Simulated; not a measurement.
# Bi4La2Au2, PBE: a self-consistent calculation at fixed positions

Program: an electronic-structure code (development build), plane waves with its own PAW datasets. The cell is a known structure type with other elements put in, at an estimated volume, with no exact symmetry. It was generated, and needn't be a real material.

## Input

Lengths are in Å, energies in eV and positions fractional. Keys for the starting density, mixing and convergence are left out.

```yaml
crystal:
  lattice:
    - [4.69810758, -0.01912751, -0.02159329]
    - [-0.01912751, 4.65340749, 0.05763378]
    - [-0.0464081, 0.12387043, 9.7377954]
  atoms:
    - { symbol: Bi, position: [0.259826, 0.249811, 0.831621] }
    - { symbol: Bi, position: [0.769027, 0.761842, 0.176867] }
    - { symbol: La, position: [0.752206, 0.756406, 0.763041] }
    - { symbol: La, position: [0.240936, 0.255992, 0.232471] }
    - { symbol: Bi, position: [0.743277, 0.249679, 0.481443] }
    - { symbol: Bi, position: [0.25242, 0.750365, 0.502678] }
    - { symbol: Au, position: [0.728378, 0.24993, 0.015029] }
    - { symbol: Au, position: [0.223259, 0.773386, 0.994331] }
kpoints:
  mp_grid: { grid: [4, 4, 2], shift: [0.5, 0.5, 0.0] }
magnetization:
  spin_polarized: false
scf:
  occupations: { method: fermi_dirac }
  lower_state_search: "off"
hamiltonian:
  pseudopotentials: { kind: paw }
  xc: pbe
basis:
  ecutwfc: 420
```

## Result

- Free energy: -88389.6706 eV per cell, -11048.7088 eV per atom (its zero depends on the PAW datasets)
- Energy extrapolated to zero smearing: -88389.6276 eV per cell
- Valence electrons: 120
- k-points at the start of the run: 16
- Spin: not polarised

Electrons near each atom are the smooth valence density's integral over a sphere (radii in Å: Bi 1.40, La 1.40, Au 1.40). The spheres may overlap, only waves up to 11 Å⁻¹ are summed, and the values aren't ionic charges.

| Atom | Electrons |
|---|---|
| Bi 1 | 12.99 |
| Bi 2 | 12.99 |
| La 3 | 8.22 |
| La 4 | 8.27 |
| Bi 5 | 12.87 |
| Bi 6 | 12.87 |
| Au 7 | 17.96 |
| Au 8 | 17.97 |

Long-wave Fourier components of the smooth valence density, as its integral over the cell times exp(-iG·r), in electrons:

| h k l | d, Å | Re | Im |
|---|---|---|---|
| 0 0 1 | 9.735 | 23.1 | -2.78 |
| 0 0 2 | 4.868 | 26.6 | 0.71 |
| 1 0 0 | 4.698 | 0.99 | -0.02 |
| 0 1 0 | 4.652 | 3.16 | -0.24 |
| 1 0 -1 | 4.246 | -8.02 | 1.05 |
| 0 1 1 | 4.239 | 5.28 | -0.99 |
| 1 0 1 | 4.216 | 10.8 | -2.24 |
| 0 1 -1 | 4.157 | -0.44 | -0.72 |
| 0 1 2 | 3.406 | 13.4 | -0.82 |
| 1 0 -2 | 3.396 | -14.5 | -0.22 |
| 1 0 2 | 3.365 | 12.9 | -2.10 |
| 0 1 -2 | 3.322 | -10.1 | -0.18 |
| 1 -1 0 | 3.319 | -15.5 | -6.30 |
| 1 1 0 | 3.292 | 16.3 | 4.58 |

This state isn't known to be the ground state.
